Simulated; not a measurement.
# DyRu2Si2, PBE: a self-consistent calculation at fixed positions

Program: an electronic-structure code (development build), plane waves with its own PAW datasets. The cell matches entry 1527149 of the Crystallography Open Database, at 1.004 times its volume per atom.

## Input

Lengths are in Å, energies in eV and positions fractional. Keys for the starting density, mixing and convergence are left out.

```yaml
crystal:
  lattice:
    - [0.0, 4.136804, 0.0]
    - [4.136804, 0.0, 0.0]
    - [2.068402, 2.068402, -4.706604]
  atoms:
    - { symbol: Dy, position: [0.0, 0.0, 0.0] }
    - { symbol: Ru, position: [0.75, 0.25, 0.5] }
    - { symbol: Ru, position: [0.25, 0.75, 0.5] }
    - { symbol: Si, position: [0.354, 0.354, 0.292] }
    - { symbol: Si, position: [0.646, 0.646, 0.708] }
kpoints:
  mp_grid: { grid: [5, 5, 4], shift: [0.0, 0.0, 0.5] }
magnetization:
  spin_polarized: false
scf:
  occupations: { method: fermi_dirac }
  lower_state_search: "off"
hamiltonian:
  pseudopotentials: { kind: paw }
  xc: pbe
basis:
  ecutwfc: 420
```

## Result

- Free energy: -23634.5345 eV per cell, -4726.9069 eV per atom (its zero depends on the PAW datasets)
- Energy extrapolated to zero smearing: -23634.1197 eV per cell
- Valence electrons: 60
- k-points at the start of the run: 30
- Spin: not polarised

Electrons near each atom are the smooth valence density's integral over a sphere (radii in Å: Dy 1.40, Ru 1.40, Si 1.40). The spheres may overlap, only waves up to 11 Å⁻¹ are summed, and the values aren't ionic charges.

| Atom | Electrons |
|---|---|
| Dy 1 | 17.89 |
| Ru 2 | 15.73 |
| Ru 3 | 15.73 |
| Si 4 | 4.25 |
| Si 5 | 4.25 |

Long-wave Fourier components of the smooth valence density, as its integral over the cell times exp(-iG·r), in electrons:

| h k l | d, Å | Re | Im |
|---|---|---|---|
| 0 0 1 | 4.707 | -11.0 | 0.00 |
| 0 1 0 | 3.787 | 12.4 | 0.00 |
| 0 1 1 | 3.787 | 12.4 | 0.00 |
| 1 0 0 | 3.787 | 12.4 | 0.00 |
| 1 0 1 | 3.787 | 12.4 | 0.00 |
| 1 1 1 | 2.925 | -4.51 | 0.00 |
| 1 -1 0 | 2.925 | -4.50 | 0.00 |
| 0 1 2 | 2.500 | 12.0 | 0.00 |
| 0 1 -1 | 2.500 | 12.0 | 0.00 |
| 1 0 2 | 2.500 | 12.0 | 0.00 |
| 1 0 -1 | 2.500 | 12.0 | 0.00 |
| 1 1 0 | 2.484 | 26.4 | 0.00 |
| 1 1 2 | 2.484 | 26.4 | 0.00 |
| 1 -1 1 | 2.484 | 26.4 | 0.00 |

This state isn't known to be the ground state.
